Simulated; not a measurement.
# Cr4V2C4, PBE: a self-consistent calculation at fixed positions

Program: an electronic-structure code (development build), plane waves with its own PAW datasets. The cell is a slab in vacuum. It was generated, and needn't be a real material.

## Input

Lengths are in Å, energies in eV and positions fractional. Keys for the starting density, mixing and convergence are left out.

```yaml
crystal:
  lattice:
    - [4.657528, 0.0, 0.0]
    - [-0.176071, -7.342051, 0.0]
    - [0.0, 0.0, 10.538163]
  atoms:
    - { symbol: Cr, position: [0.804793, 0.852537, 0.139611] }
    - { symbol: Cr, position: [0.424563, 0.321801, 0.212283] }
    - { symbol: Cr, position: [0.392855, 0.980214, 0.12593] }
    - { symbol: Cr, position: [0.762574, 0.544686, 0.057347] }
    - { symbol: V, position: [0.261198, 0.651522, 0.171181] }
    - { symbol: V, position: [0.873196, 0.228614, 0.115529] }
    - { symbol: C, position: [0.518801, 0.721941, 0.022211] }
    - { symbol: C, position: [0.548051, 0.227598, 0.020575] }
    - { symbol: C, position: [0.044457, 0.989798, 0.030783] }
    - { symbol: C, position: [0.110756, 0.418724, 0.164119] }
kpoints:
  mp_grid: { grid: [4, 3, 1], shift: [0.5, 0.5, 0.0] }
magnetization:
  spin_polarized: false
scf:
  occupations: { method: fermi_dirac }
  lower_state_search: "off"
hamiltonian:
  pseudopotentials: { kind: paw }
  xc: pbe
basis:
  ecutwfc: 420
```

## Result

- Free energy: -20323.3806 eV per cell, -2032.3381 eV per atom (its zero depends on the PAW datasets)
- Energy extrapolated to zero smearing: -20323.1601 eV per cell
- Valence electrons: 98
- k-points at the start of the run: 6
- Spin: not polarised

Electrons near each atom are the smooth valence density's integral over a sphere (radii in Å: Cr 1.40, V 1.40, C 1.06). The spheres may overlap, only waves up to 11 Å⁻¹ are summed, and the values aren't ionic charges.

| Atom | Electrons |
|---|---|
| Cr 1 | 14.04 |
| Cr 2 | 13.89 |
| Cr 3 | 13.86 |
| Cr 4 | 13.81 |
| V 5 | 12.65 |
| V 6 | 13.15 |
| C 7 | 3.81 |
| C 8 | 3.58 |
| C 9 | 3.67 |
| C 10 | 4.29 |

Long-wave Fourier components of the smooth valence density, as its integral over the cell times exp(-iG·r), in electrons:

| h k l | d, Å | Re | Im |
|---|---|---|---|
| 0 0 1 | 10.538 | 62.4 | -61.8 |
| 0 1 0 | 7.342 | -2.25 | 0.25 |
| 0 1 1 | 6.024 | -0.87 | 5.07 |
| 0 1 -1 | 6.024 | 2.36 | 1.50 |
| 0 0 2 | 5.269 | -0.71 | -63.7 |
| 1 0 0 | 4.656 | -8.66 | 5.38 |
| 0 1 2 | 4.281 | 5.72 | 1.63 |
| 0 1 -2 | 4.281 | -0.94 | 8.17 |
| 1 0 1 | 4.259 | -5.85 | 17.8 |
| 1 0 -1 | 4.259 | 1.27 | 4.32 |
| 1 -1 0 | 3.975 | -0.30 | -3.61 |
| 1 1 0 | 3.890 | -0.84 | 1.09 |
| 1 -1 1 | 3.720 | -0.86 | -3.45 |
| 1 -1 -1 | 3.720 | -3.04 | -4.47 |

This state isn't known to be the ground state.
